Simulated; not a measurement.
# Pr2Si2O8, a composed functional: a self-consistent calculation at fixed positions

Program: an electronic-structure code (development build), plane waves with its own PAW datasets. The cell is a known structure type with other elements put in, then strained and with its atoms displaced. It was generated, and needn't be a real material.

## Input

Lengths are in Å, energies in eV and positions fractional. Keys for the starting density, mixing and convergence are left out.

```yaml
crystal:
  lattice:
    - [-3.574356, 3.601486, 3.125213]
    - [3.514487, -3.587935, 3.043211]
    - [3.459004, 3.472583, -3.110078]
  atoms:
    - { symbol: Pr, position: [0.995135, 0.992199, 0.99431] }
    - { symbol: Pr, position: [0.742049, 0.24653, 0.500255] }
    - { symbol: Si, position: [0.494922, 0.486374, 0.004303] }
    - { symbol: Si, position: [0.258667, 0.756359, 0.505982] }
    - { symbol: O, position: [0.522366, 0.337893, 0.177292] }
    - { symbol: O, position: [0.091931, 0.406487, 0.309145] }
    - { symbol: O, position: [0.163256, 0.340599, 0.813697] }
    - { symbol: O, position: [0.086727, 0.768966, 0.679468] }
    - { symbol: O, position: [0.216514, 0.900005, 0.320752] }
    - { symbol: O, position: [0.649432, 0.466621, 0.826056] }
    - { symbol: O, position: [0.587322, 0.887914, 0.662736] }
    - { symbol: O, position: [0.655316, 0.837271, 0.188274] }
kpoints:
  mp_grid: { grid: [4, 4, 4], shift: [0.5, 0.5, 0.5] }
magnetization:
  spin_polarized: false
scf:
  occupations: { method: gaussian, width: 0.0445 }
  lower_state_search: "off"
hamiltonian:
  pseudopotentials: { kind: paw }
  xc:
    exchange: { pbe: { weight: 1.0, kappa: 1.266, mu: 0.2293 } }
    correlation: pbe
basis:
  ecutwfc: 420
```

## Result

- Free energy: -19755.5485 eV per cell, -1646.2957 eV per atom (its zero depends on the PAW datasets)
- Energy extrapolated to zero smearing: -19755.5213 eV per cell
- Valence electrons: 82
- k-points at the start of the run: 32
- Spin: not polarised

Electrons near each atom are the smooth valence density's integral over a sphere (radii in Å: Pr 1.40, Si 1.40, O 0.95). The spheres may overlap, only waves up to 11 Å⁻¹ are summed, and the values aren't ionic charges.

| Atom | Electrons |
|---|---|
| Pr 1 | 10.39 |
| Pr 2 | 10.38 |
| Si 3 | 8.12 |
| Si 4 | 7.69 |
| O 5 | 5.90 |
| O 6 | 5.80 |
| O 7 | 5.83 |
| O 8 | 5.82 |
| O 9 | 5.85 |
| O 10 | 5.86 |
| O 11 | 5.86 |
| O 12 | 5.81 |

Long-wave Fourier components of the smooth valence density, as its integral over the cell times exp(-iG·r), in electrons:

| h k l | d, Å | Re | Im |
|---|---|---|---|
| 1 -1 0 | 5.047 | 0.79 | -0.37 |
| 0 0 1 | 4.884 | -0.40 | -0.18 |
| 1 0 -1 | 4.663 | 3.59 | -3.71 |
| 1 0 0 | 4.657 | 2.85 | 3.43 |
| 0 1 -1 | 4.639 | 2.26 | 2.50 |
| 0 1 0 | 4.575 | 3.12 | -2.86 |
| 1 -1 1 | 3.536 | 23.1 | -0.14 |
| 1 -1 -1 | 3.485 | 22.3 | -1.65 |
| 1 1 -1 | 3.084 | 0.59 | 0.02 |
| 2 -1 0 | 2.852 | -2.34 | 1.94 |
| 2 -1 -1 | 2.840 | -2.07 | -1.04 |
| 1 -2 1 | 2.823 | -2.51 | -1.61 |
| 1 -2 0 | 2.796 | -1.25 | 2.32 |
| 0 1 -2 | 2.784 | -1.65 | 2.35 |

This state isn't known to be the ground state.
